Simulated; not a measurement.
# Cu5Br5, PBE: a self-consistent calculation at fixed positions

Program: an electronic-structure code (development build), plane waves with its own PAW datasets. The cell is a slab in vacuum. It was generated, and needn't be a real material.

## Input

Lengths are in Å, energies in eV and positions fractional. Keys for the starting density, mixing and convergence are left out.

```yaml
crystal:
  lattice:
    - [6.119485, 0.0, 0.0]
    - [0.069543, -4.320954, 0.0]
    - [0.0, 0.0, 17.97757]
  atoms:
    - { symbol: Cu, position: [0.221854, 0.247755, 0.053891] }
    - { symbol: Cu, position: [0.752949, 0.728641, 0.1656] }
    - { symbol: Cu, position: [0.25384, 0.233913, 0.309559] }
    - { symbol: Cu, position: [0.732721, 0.738114, 0.439993] }
    - { symbol: Cu, position: [0.254949, 0.221976, 0.548807] }
    - { symbol: Br, position: [0.725335, 0.243101, 0.057959] }
    - { symbol: Br, position: [0.261903, 0.813931, 0.182974] }
    - { symbol: Br, position: [0.754577, 0.230316, 0.299801] }
    - { symbol: Br, position: [0.246803, 0.696184, 0.410524] }
    - { symbol: Br, position: [0.694527, 0.272598, 0.547027] }
kpoints:
  mp_grid: { grid: [3, 4, 1], shift: [0.0, 0.0, 0.0] }
magnetization:
  spin_polarized: false
scf:
  occupations: { method: fermi_dirac }
  lower_state_search: "off"
hamiltonian:
  pseudopotentials: { kind: paw }
  xc: pbe
basis:
  ecutwfc: 420
```

## Result

- Free energy: -47038.1376 eV per cell, -4703.8138 eV per atom (its zero depends on the PAW datasets)
- Energy extrapolated to zero smearing: -47038.0771 eV per cell
- Valence electrons: 130
- k-points at the start of the run: 7
- Spin: not polarised

Electrons near each atom are the smooth valence density's integral over a sphere (radii in Å: Cu 1.40, Br 1.40). The spheres may overlap, only waves up to 11 Å⁻¹ are summed, and the values aren't ionic charges.

| Atom | Electrons |
|---|---|
| Cu 1 | 17.81 |
| Cu 2 | 17.83 |
| Cu 3 | 17.86 |
| Cu 4 | 17.84 |
| Cu 5 | 17.86 |
| Br 6 | 5.93 |
| Br 7 | 5.93 |
| Br 8 | 5.95 |
| Br 9 | 5.96 |
| Br 10 | 5.95 |

Long-wave Fourier components of the smooth valence density, as its integral over the cell times exp(-iG·r), in electrons:

| h k l | d, Å | Re | Im |
|---|---|---|---|
| 0 0 1 | 17.978 | -20.3 | -58.1 |
| 0 0 2 | 8.989 | 23.5 | -16.0 |
| 1 0 0 | 6.119 | -2.51 | -11.8 |
| 0 0 3 | 5.992 | -11.7 | -10.8 |
| 1 0 1 | 5.792 | 8.63 | -0.09 |
| 1 0 -1 | 5.792 | 3.80 | 0.86 |
| 1 0 2 | 5.058 | -2.78 | -6.92 |
| 1 0 -2 | 5.058 | 0.32 | -4.19 |
| 0 0 4 | 4.494 | 3.03 | -22.9 |
| 0 1 0 | 4.321 | 1.72 | -21.4 |
| 1 0 3 | 4.281 | 19.3 | -31.8 |
| 1 0 -3 | 4.281 | -13.2 | -27.5 |
| 0 1 1 | 4.201 | 5.22 | -1.56 |
| 0 1 -1 | 4.201 | -6.12 | -1.52 |

This state isn't known to be the ground state.
